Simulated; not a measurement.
# CrO3Ba, PBE +U: a self-consistent calculation at fixed positions

Program: an electronic-structure code (development build), plane waves with its own PAW datasets. The cell is a known structure type with other elements put in, at an estimated volume. It was generated, and needn't be a real material.

## Input

Lengths are in Å, energies in eV and positions fractional. Keys for the starting density, mixing and convergence are left out.

```yaml
crystal:
  lattice:
    - [3.90537063, 0.0, 0.0]
    - [0.0, 3.90537063, 0.0]
    - [0.0, 0.0, 3.90537063]
  atoms:
    - { symbol: Cr, position: [0.0, 0.0, 0.0], spin: 2.0 }
    - { symbol: O, position: [0.5, 0.0, 0.0] }
    - { symbol: O, position: [0.0, 0.5, 0.0] }
    - { symbol: O, position: [0.0, 0.0, 0.5] }
    - { symbol: Ba, position: [0.5, 0.5, 0.5] }
kpoints:
  mp_grid: { grid: [5, 5, 5], shift: [0.0, 0.0, 0.0] }
magnetization:
  spin_polarized: true
scf:
  occupations: { method: fermi_dirac, width: 0.0174 }
hamiltonian:
  pseudopotentials: { kind: paw }
  xc: pbe
  hubbard:
    projectors: all-electron-ortho-atomic
    sites: [{ species: Cr, l: d, u_eff: 2.46 }]
basis:
  ecutwfc: 420
```

## Result

- Free energy: -11031.3939 eV per cell, -2206.2788 eV per atom (its zero depends on the PAW datasets)
- Energy extrapolated to zero smearing: -11031.3920 eV per cell
- Valence electrons: 42
- k-points at the start of the run: 10
- Spin: collinear
- Total spin moment of the cell: about 2.0 μB

Electrons near each atom are the smooth valence density's integral over a sphere (radii in Å: Cr 1.40, O 0.95, Ba 1.40). The spheres may overlap, only waves up to 11 Å⁻¹ are summed, and the values aren't ionic charges. The spin moments are the program's own, from other spheres that don't overlap.

| Atom | Electrons | Spin moment, μB |
|---|---|---|
| Cr 1 | 14.27 | 1.89 |
| O 2 | 5.70 | -0.09 |
| O 3 | 5.70 | -0.09 |
| O 4 | 5.70 | -0.09 |
| Ba 5 | 7.49 | -0.01 |

Eigenvalues of the Hubbard occupation matrices (spin up; spin down):

- Cr 1 3d: 0.37 0.37 0.85 0.85 0.85; 0.16 0.16 0.16 0.30 0.30

Long-wave Fourier components of the smooth valence density, as the integral over the cell of the density times exp(-iG·r), in electrons:

| h k l | d, Å | Re | Im |
|---|---|---|---|
| 0 0 1 | 3.905 | 10.6 | 0.00 |
| 0 1 0 | 3.905 | 10.6 | 0.00 |
| 1 0 0 | 3.905 | 10.6 | 0.00 |
| 0 1 1 | 2.761 | 7.35 | 0.00 |
| 0 1 -1 | 2.761 | 7.35 | 0.00 |
| 1 0 1 | 2.761 | 7.35 | 0.00 |
| 1 0 -1 | 2.761 | 7.35 | 0.00 |
| 1 1 0 | 2.761 | 7.35 | 0.00 |
| 1 -1 0 | 2.761 | 7.35 | 0.00 |
| 1 1 1 | 2.255 | -4.82 | 0.00 |
| 1 1 -1 | 2.255 | -4.82 | 0.00 |
| 1 -1 1 | 2.255 | -4.82 | 0.00 |
| 1 -1 -1 | 2.255 | -4.82 | 0.00 |
| 0 0 2 | 1.953 | 15.9 | 0.00 |

This state isn't known to be the ground state.
